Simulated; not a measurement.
# Ti2P2, LDA: a self-consistent calculation at fixed positions

Program: an electronic-structure code (development build), plane waves with its own PAW datasets. The cell is a known structure type with other elements put in, at an estimated volume. It was generated, and needn't be a real material.

## Input

Lengths are in Å, energies in eV and positions fractional. Keys for the starting density, mixing and convergence are left out.

```yaml
crystal:
  lattice:
    - [5.20061644, 2.60030822, 2.60030822]
    - [2.60030822, 5.20061644, 2.60030822]
    - [2.60030822, 2.60030822, 5.20061644]
  atoms:
    - { symbol: Ti, position: [0.0, 0.0, 0.0], spin: 1.0 }
    - { symbol: Ti, position: [0.5, 0.5, 0.5], spin: 1.0 }
    - { symbol: P, position: [0.25, 0.25, 0.25] }
    - { symbol: P, position: [0.75, 0.75, 0.75] }
kpoints:
  mp_grid: { grid: [6, 6, 6], shift: [0.5, 0.5, 0.5] }
magnetization:
  spin_polarized: true
scf:
  occupations: { method: fermi_dirac }
hamiltonian:
  pseudopotentials: { kind: paw }
  xc: lda
basis:
  ecutwfc: 420
```

## Result

- Free energy: -6356.6151 eV per cell, -1589.1538 eV per atom (its zero depends on the PAW datasets)
- Energy extrapolated to zero smearing: -6356.5676 eV per cell
- Valence electrons: 34
- k-points at the start of the run: 28
- Spin: collinear, with every site's spin moment under 0.01 μB

Electrons near each atom are the smooth valence density's integral over a sphere (radii in Å: Ti 1.40, P 1.39). The spheres may overlap, only waves up to 11 Å⁻¹ are summed, and the values aren't ionic charges.

| Atom | Electrons |
|---|---|
| Ti 1 | 10.84 |
| Ti 2 | 10.84 |
| P 3 | 4.62 |
| P 4 | 4.62 |

Long-wave Fourier components of the smooth valence density, as the integral over the cell of the density times exp(-iG·r), in electrons:

| h k l | d, Å | Re | Im |
|---|---|---|---|
| 2 2 2 | 3.003 | 10.9 | 0.00 |
| 0 1 1 | 3.003 | 10.9 | 0.00 |
| 1 0 1 | 3.003 | 10.9 | 0.00 |
| 1 1 0 | 3.003 | 10.9 | 0.00 |
| 1 1 2 | 2.600 | 15.2 | 0.00 |
| 1 2 1 | 2.600 | 15.2 | 0.00 |
| 2 1 1 | 2.600 | 15.2 | 0.00 |
| 2 3 3 | 1.839 | 8.80 | 0.00 |
| 3 3 2 | 1.839 | 8.80 | 0.00 |
| 3 2 3 | 1.839 | 8.80 | 0.00 |
| 0 1 -1 | 1.839 | 8.80 | 0.00 |
| 1 0 -1 | 1.839 | 8.80 | 0.00 |
| 1 -1 0 | 1.839 | 8.80 | 0.00 |
| 3 4 3 | 1.568 | 6.92 | 0.00 |

This state isn't known to be the ground state.
